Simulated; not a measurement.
# Sb4Cu2Pr2, r2SCAN +U: a self-consistent calculation at fixed positions

Program: an electronic-structure code (development build), plane waves with its own PAW datasets. The cell is strained, with displaced atoms. It was generated, and needn't be a real material.

## Input

Lengths are in Å, energies in eV and positions fractional. Keys for the starting density, mixing and convergence are left out.

```yaml
crystal:
  lattice:
    - [4.431148, 0.0067, 0.010742]
    - [0.0067, 4.435841, 0.000218]
    - [0.025358, 0.000515, 10.480004]
  atoms:
    - { symbol: Sb, position: [0.254197, 0.251089, 0.65959] }
    - { symbol: Sb, position: [0.746173, 0.740472, 0.341181] }
    - { symbol: Cu, position: [0.737178, 0.265964, 0.993475], spin: 1.0 }
    - { symbol: Cu, position: [0.248698, 0.777772, 0.990044], spin: 1.0 }
    - { symbol: Pr, position: [0.238626, 0.233979, 0.255274], spin: 2.0 }
    - { symbol: Pr, position: [0.739094, 0.75264, 0.747856], spin: 2.0 }
    - { symbol: Sb, position: [0.723912, 0.248824, 0.494132] }
    - { symbol: Sb, position: [0.242653, 0.743361, 0.497646] }
kpoints:
  mp_grid: { grid: [4, 4, 2], shift: [0.0, 0.5, 0.0] }
magnetization:
  spin_polarized: true
scf:
  occupations: { method: fermi_dirac, width: 0.0603 }
hamiltonian:
  pseudopotentials: { kind: paw }
  xc: r2scan
  hubbard:
    projectors: all-electron-ortho-atomic
    sites: [{ species: Cu, l: d, u_eff: 3.98 }]
basis:
  ecutwfc: 500
```

## Result

- Free energy: -53151.4417 eV per cell, -6643.9302 eV per atom (its zero depends on the PAW datasets)
- Energy extrapolated to zero smearing: -53151.3950 eV per cell
- Valence electrons: 124
- k-points at the start of the run: 16
- Spin: collinear
- Total spin moment of the cell: about 5.5 μB

Electrons near each atom are the smooth valence density's integral over a sphere (radii in Å: Sb 1.40, Cu 1.40, Pr 1.40). The spheres may overlap, only waves up to 11 Å⁻¹ are summed, and the values aren't ionic charges. The spin moments are the program's own, from other spheres that don't overlap.

| Atom | Electrons | Spin moment, μB |
|---|---|---|
| Sb 1 | 13.35 | 0.05 |
| Sb 2 | 13.43 | 0.04 |
| Cu 3 | 18.11 | 0.00 |
| Cu 4 | 18.11 | 0.00 |
| Pr 5 | 10.46 | 2.39 |
| Pr 6 | 10.45 | 2.37 |
| Sb 7 | 13.43 | 0.02 |
| Sb 8 | 13.43 | 0.01 |

Long-wave Fourier components of the smooth valence density, as its integral over the cell times exp(-iG·r), in electrons:

| h k l | d, Å | Re | Im |
|---|---|---|---|
| 0 0 1 | 10.480 | -7.26 | 1.24 |
| 0 0 2 | 5.240 | 29.7 | 5.30 |
| 0 1 0 | 4.436 | 1.07 | -0.17 |
| 1 0 0 | 4.431 | -3.11 | -0.22 |
| 1 0 1 | 4.088 | 3.71 | -0.88 |
| 0 1 1 | 4.085 | 4.10 | -0.11 |
| 0 1 -1 | 4.085 | -0.22 | 0.02 |
| 1 0 -1 | 4.074 | -2.97 | 1.36 |
| 0 0 3 | 3.493 | 31.9 | 3.09 |
| 1 0 2 | 3.392 | -18.7 | -0.18 |
| 0 1 2 | 3.386 | -16.8 | -0.38 |
| 0 1 -2 | 3.385 | 17.4 | 0.07 |
| 1 0 -2 | 3.375 | 14.6 | 0.07 |
| 1 1 0 | 3.140 | 17.6 | -2.18 |

This state isn't known to be the ground state. An open f shell has many self-consistent states, and a run often ends in a higher one.
